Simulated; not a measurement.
# Rb2Zn8As3P3, a composed functional: a self-consistent calculation at fixed positions

Program: an electronic-structure code (development build), plane waves with its own PAW datasets. The cell is a stack of two films. It was generated, and needn't be a real material.

## Input

Lengths are in Å, energies in eV and positions fractional. Keys for the starting density, mixing and convergence are left out.

```yaml
crystal:
  lattice:
    - [10.110321, -0.050174, -0.086155]
    - [-0.02022, 4.096984, -0.037016]
    - [-0.07758, -0.082711, 9.186754]
  atoms:
    - { symbol: Rb, position: [0.229703, 0.278972, 0.122284] }
    - { symbol: Zn, position: [0.892468, 0.244811, 0.355847] }
    - { symbol: Zn, position: [0.889764, 0.757518, 0.118518] }
    - { symbol: Zn, position: [0.588395, 0.281168, 0.352265] }
    - { symbol: Zn, position: [0.576415, 0.748279, 0.121742] }
    - { symbol: As, position: [0.022859, 0.791277, 0.34774] }
    - { symbol: As, position: [0.45133, 0.758296, 0.351561] }
    - { symbol: As, position: [0.730748, 0.266416, 0.11992] }
    - { symbol: Rb, position: [0.534822, 0.504963, 0.843073] }
    - { symbol: Zn, position: [0.204691, 0.515166, 0.632958] }
    - { symbol: Zn, position: [0.191768, 0.03543, 0.842207] }
    - { symbol: Zn, position: [0.882505, 0.54202, 0.618035] }
    - { symbol: Zn, position: [0.88583, 0.015544, 0.849043] }
    - { symbol: P, position: [0.324746, 0.009478, 0.625194] }
    - { symbol: P, position: [0.764346, 0.040118, 0.630526] }
    - { symbol: P, position: [0.040679, 0.533053, 0.841052] }
kpoints:
  mp_grid: { grid: [2, 5, 2], shift: [0.5, 0.0, 0.0] }
magnetization:
  spin_polarized: false
scf:
  occupations: { method: fermi_dirac }
  lower_state_search: "off"
hamiltonian:
  pseudopotentials: { kind: paw }
  xc: { exchange: { rpw86: 0.15, b88: 0.85 }, correlation: pbe }
basis:
  ecutwfc: 420
```

## Result

- Free energy: -50108.0727 eV per cell, -3131.7545 eV per atom (its zero depends on the PAW datasets)
- Energy extrapolated to zero smearing: -50108.0271 eV per cell
- Valence electrons: 174
- k-points at the start of the run: 10
- Spin: not polarised

Electrons near each atom are the smooth valence density's integral over a sphere (radii in Å: Rb 1.40, Zn 1.40, As 1.40, P 1.39). The spheres may overlap, only waves up to 11 Å⁻¹ are summed, and the values aren't ionic charges.

| Atom | Electrons |
|---|---|
| Rb 1 | 7.48 |
| Zn 2 | 11.31 |
| Zn 3 | 11.20 |
| Zn 4 | 11.20 |
| Zn 5 | 11.28 |
| As 6 | 14.10 |
| As 7 | 14.01 |
| As 8 | 14.17 |
| Rb 9 | 7.48 |
| Zn 10 | 11.24 |
| Zn 11 | 11.27 |
| Zn 12 | 11.30 |
| Zn 13 | 11.23 |
| P 14 | 4.39 |
| P 15 | 4.46 |
| P 16 | 4.52 |

Long-wave Fourier components of the smooth valence density, as its integral over the cell times exp(-iG·r), in electrons:

| h k l | d, Å | Re | Im |
|---|---|---|---|
| 1 0 0 | 10.109 | 17.0 | 20.3 |
| 0 0 1 | 9.185 | -0.49 | -20.3 |
| 1 0 -1 | 6.856 | -25.2 | -6.00 |
| 1 0 1 | 6.741 | 19.4 | 25.4 |
| 2 0 0 | 5.054 | 8.14 | 8.58 |
| 0 0 2 | 4.592 | -22.4 | 5.15 |
| 2 0 -1 | 4.460 | -11.8 | 12.7 |
| 2 0 1 | 4.396 | -17.2 | -34.4 |
| 1 0 -2 | 4.208 | -12.9 | 2.34 |
| 1 0 2 | 4.154 | 8.29 | 3.33 |
| 0 1 0 | 4.096 | -2.31 | 6.49 |
| 1 -1 0 | 3.810 | -2.87 | -2.39 |
| 1 1 0 | 3.783 | 17.4 | 0.05 |
| 0 1 -1 | 3.767 | 7.59 | -2.56 |

This state isn't known to be the ground state.
